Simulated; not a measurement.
# TbHg, PBE: a self-consistent calculation at fixed positions

Program: an electronic-structure code (development build), plane waves with its own PAW datasets. The cell is a crystal's, with a point defect. It was generated, and needn't be a real material.

## Input

Lengths are in Å, energies in eV and positions fractional. Keys for the starting density, mixing and convergence are left out.

```yaml
crystal:
  lattice:
    - [3.740049, 0.001438, 0.033764]
    - [0.001438, 3.758227, -0.007487]
    - [0.033764, -0.007487, 3.747044]
  atoms:
    - { symbol: Tb, position: [0.004886, 0.023084, 0.002372] }
    - { symbol: Hg, position: [0.489487, 0.528141, 0.486341] }
kpoints:
  mp_grid: { grid: [5, 5, 5], shift: [0.0, 0.5, 0.0] }
magnetization:
  spin_polarized: false
scf:
  occupations: { method: fermi_dirac }
  lower_state_search: "off"
hamiltonian:
  pseudopotentials: { kind: paw }
  xc: pbe
basis:
  ecutwfc: 420
```

## Result

- Free energy: -23753.3659 eV per cell, -11876.6829 eV per atom (its zero depends on the PAW datasets)
- Energy extrapolated to zero smearing: -23752.9515 eV per cell
- Valence electrons: 39
- k-points at the start of the run: 63
- Spin: not polarised

Electrons near each atom are the smooth valence density's integral over a sphere (radii in Å: Tb 1.40, Hg 1.40). The spheres may overlap, only waves up to 11 Å⁻¹ are summed, and the values aren't ionic charges.

| Atom | Electrons |
|---|---|
| Tb 1 | 16.85 |
| Hg 2 | 18.67 |

Long-wave Fourier components of the smooth valence density, as its integral over the cell times exp(-iG·r), in electrons:

| h k l | d, Å | Re | Im |
|---|---|---|---|
| 0 1 0 | 3.758 | -1.09 | 0.63 |
| 0 0 1 | 3.747 | -1.13 | -1.46 |
| 1 0 0 | 3.740 | -1.15 | -1.39 |
| 1 0 1 | 2.671 | 21.7 | 1.21 |
| 0 1 -1 | 2.659 | 21.2 | -4.27 |
| 1 1 0 | 2.652 | 21.4 | -3.07 |
| 1 -1 0 | 2.650 | 21.2 | 3.87 |
| 0 1 1 | 2.648 | 21.4 | -2.68 |
| 1 0 -1 | 2.623 | 21.4 | -0.38 |
| 1 -1 1 | 2.179 | 0.43 | -1.95 |
| 1 1 1 | 2.175 | -0.14 | -1.44 |
| 1 1 -1 | 2.155 | 0.09 | 0.30 |
| 1 -1 -1 | 2.148 | 0.07 | -0.23 |
| 0 2 0 | 1.879 | 13.3 | -4.44 |

This state isn't known to be the ground state.
